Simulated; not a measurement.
# SbSe6Rb, r2SCAN: a self-consistent calculation at fixed positions

Program: an electronic-structure code (development build), plane waves with its own PAW datasets. The cell is a known structure type with other elements put in, at an estimated volume. It was generated, and needn't be a real material.

## Input

Lengths are in Å, energies in eV and positions fractional. Keys for the starting density, mixing and convergence are left out.

```yaml
crystal:
  lattice:
    - [0.0, 5.104584, 5.104584]
    - [5.104584, 0.0, 5.104584]
    - [5.104584, 5.104584, 0.0]
  atoms:
    - { symbol: Sb, position: [0.0, 0.0, 0.0] }
    - { symbol: Se, position: [0.783, 0.217, 0.217] }
    - { symbol: Se, position: [0.217, 0.783, 0.217] }
    - { symbol: Se, position: [0.217, 0.783, 0.783] }
    - { symbol: Se, position: [0.783, 0.217, 0.783] }
    - { symbol: Se, position: [0.217, 0.217, 0.783] }
    - { symbol: Se, position: [0.783, 0.783, 0.217] }
    - { symbol: Rb, position: [0.5, 0.5, 0.5] }
kpoints:
  mp_grid: { grid: [3, 3, 3], shift: [0.0, 0.0, 0.0] }
magnetization:
  spin_polarized: false
scf:
  occupations: { method: gaussian, width: 0.0102 }
  lower_state_search: "off"
hamiltonian:
  pseudopotentials: { kind: paw }
  xc: r2scan
basis:
  ecutwfc: 500
```

## Result

- Free energy: -42634.8173 eV per cell, -5329.3522 eV per atom (its zero depends on the PAW datasets)
- Energy extrapolated to zero smearing: -42634.8173 eV per cell
- Valence electrons: 120
- k-points at the start of the run: 4
- Spin: not polarised

Electrons near each atom are the smooth valence density's integral over a sphere (radii in Å: Sb 1.40, Se 1.40, Rb 1.40). The spheres may overlap, only waves up to 11 Å⁻¹ are summed, and the values aren't ionic charges.

| Atom | Electrons |
|---|---|
| Sb 1 | 14.78 |
| Se 2 | 15.15 |
| Se 3 | 15.15 |
| Se 4 | 15.15 |
| Se 5 | 15.15 |
| Se 6 | 15.15 |
| Se 7 | 15.15 |
| Rb 8 | 7.66 |

Long-wave Fourier components of the smooth valence density, as its integral over the cell times exp(-iG·r), in electrons:

| h k l | d, Å | Re | Im |
|---|---|---|---|
| 0 0 1 | 5.894 | 23.2 | 0.00 |
| 0 1 0 | 5.894 | 23.2 | 0.00 |
| 1 0 0 | 5.894 | 23.2 | 0.00 |
| 1 1 1 | 5.894 | 23.2 | 0.00 |
| 0 1 1 | 5.105 | 48.4 | 0.00 |
| 1 0 1 | 5.105 | 48.4 | 0.00 |
| 1 1 0 | 5.105 | 48.4 | 0.00 |
| 1 2 1 | 3.610 | -4.78 | 0.00 |
| 2 1 1 | 3.610 | -4.78 | 0.00 |
| 0 1 -1 | 3.610 | -4.78 | 0.00 |
| 1 0 -1 | 3.610 | -4.78 | 0.00 |
| 1 1 2 | 3.610 | -4.78 | 0.00 |
| 1 -1 0 | 3.610 | -4.78 | 0.00 |
| 0 1 2 | 3.078 | 0.93 | 0.00 |

This state isn't known to be the ground state.
